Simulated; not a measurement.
# F6CoSn, r2SCAN: a self-consistent calculation at fixed positions

Program: an electronic-structure code (development build), plane waves with its own PAW datasets. The cell is strained, with displaced atoms. It was generated, and needn't be a real material.

## Input

Lengths are in Å, energies in eV and positions fractional. Keys for the starting density, mixing and convergence are left out.

```yaml
crystal:
  lattice:
    - [5.200355, 0.010108, 0.012558]
    - [-2.591424, 4.478049, -0.015868]
    - [0.005357, -2.998601, 4.602626]
  atoms:
    - { symbol: F, position: [0.471536, 0.257191, 0.253906] }
    - { symbol: F, position: [0.03434, 0.457232, 0.240989] }
    - { symbol: F, position: [0.795096, 0.849013, 0.228957] }
    - { symbol: F, position: [0.527423, 0.744815, 0.735432] }
    - { symbol: F, position: [0.976679, 0.562055, 0.751133] }
    - { symbol: F, position: [0.219909, 0.177022, 0.738882] }
    - { symbol: Co, position: [0.507334, 0.974332, 0.494028] }
    - { symbol: Sn, position: [0.019582, 0.020158, 0.97931] }
kpoints:
  mp_grid: { grid: [4, 5, 4], shift: [0.5, 0.5, 0.5] }
magnetization:
  spin_polarized: false
scf:
  occupations: { method: fermi_dirac }
  lower_state_search: "off"
hamiltonian:
  pseudopotentials: { kind: paw }
  xc: r2scan
basis:
  ecutwfc: 500
```

## Result

- Free energy: -16026.8077 eV per cell, -2003.3510 eV per atom (its zero depends on the PAW datasets)
- Energy extrapolated to zero smearing: -16026.6981 eV per cell
- Valence electrons: 73
- k-points at the start of the run: 40
- Spin: not polarised

Electrons near each atom are the smooth valence density's integral over a sphere (radii in Å: F 0.96, Co 1.39, Sn 1.40). The spheres may overlap, only waves up to 11 Å⁻¹ are summed, and the values aren't ionic charges.

| Atom | Electrons |
|---|---|
| F 1 | 6.66 |
| F 2 | 6.71 |
| F 3 | 6.71 |
| F 4 | 6.65 |
| F 5 | 6.72 |
| F 6 | 6.74 |
| Co 7 | 15.60 |
| Sn 8 | 12.54 |

Long-wave Fourier components of the smooth valence density, as the integral over the cell of the density times exp(-iG·r), in electrons:

| h k l | d, Å | Re | Im |
|---|---|---|---|
| 0 0 1 | 4.596 | -4.05 | 0.78 |
| 1 0 0 | 4.286 | -1.32 | -1.16 |
| 0 1 -1 | 4.269 | 1.54 | -3.14 |
| 1 -1 0 | 4.262 | -0.14 | 3.07 |
| 1 -1 1 | 3.774 | 20.1 | -0.81 |
| 1 0 -1 | 3.768 | 16.3 | -1.98 |
| 0 1 0 | 3.751 | 16.8 | 1.21 |
| 1 0 1 | 2.741 | 26.7 | 0.48 |
| 0 1 -2 | 2.738 | 22.2 | -1.16 |
| 1 -1 -1 | 2.726 | 20.6 | -3.87 |
| 2 -1 0 | 2.600 | 6.01 | -3.72 |
| 1 1 -1 | 2.596 | 2.29 | 0.17 |
| 1 -2 1 | 2.587 | 6.18 | -4.01 |
| 1 -1 2 | 2.357 | -5.53 | 1.70 |

This state isn't known to be the ground state. Spin polarisation was switched off, and a magnetic state may lie much lower.
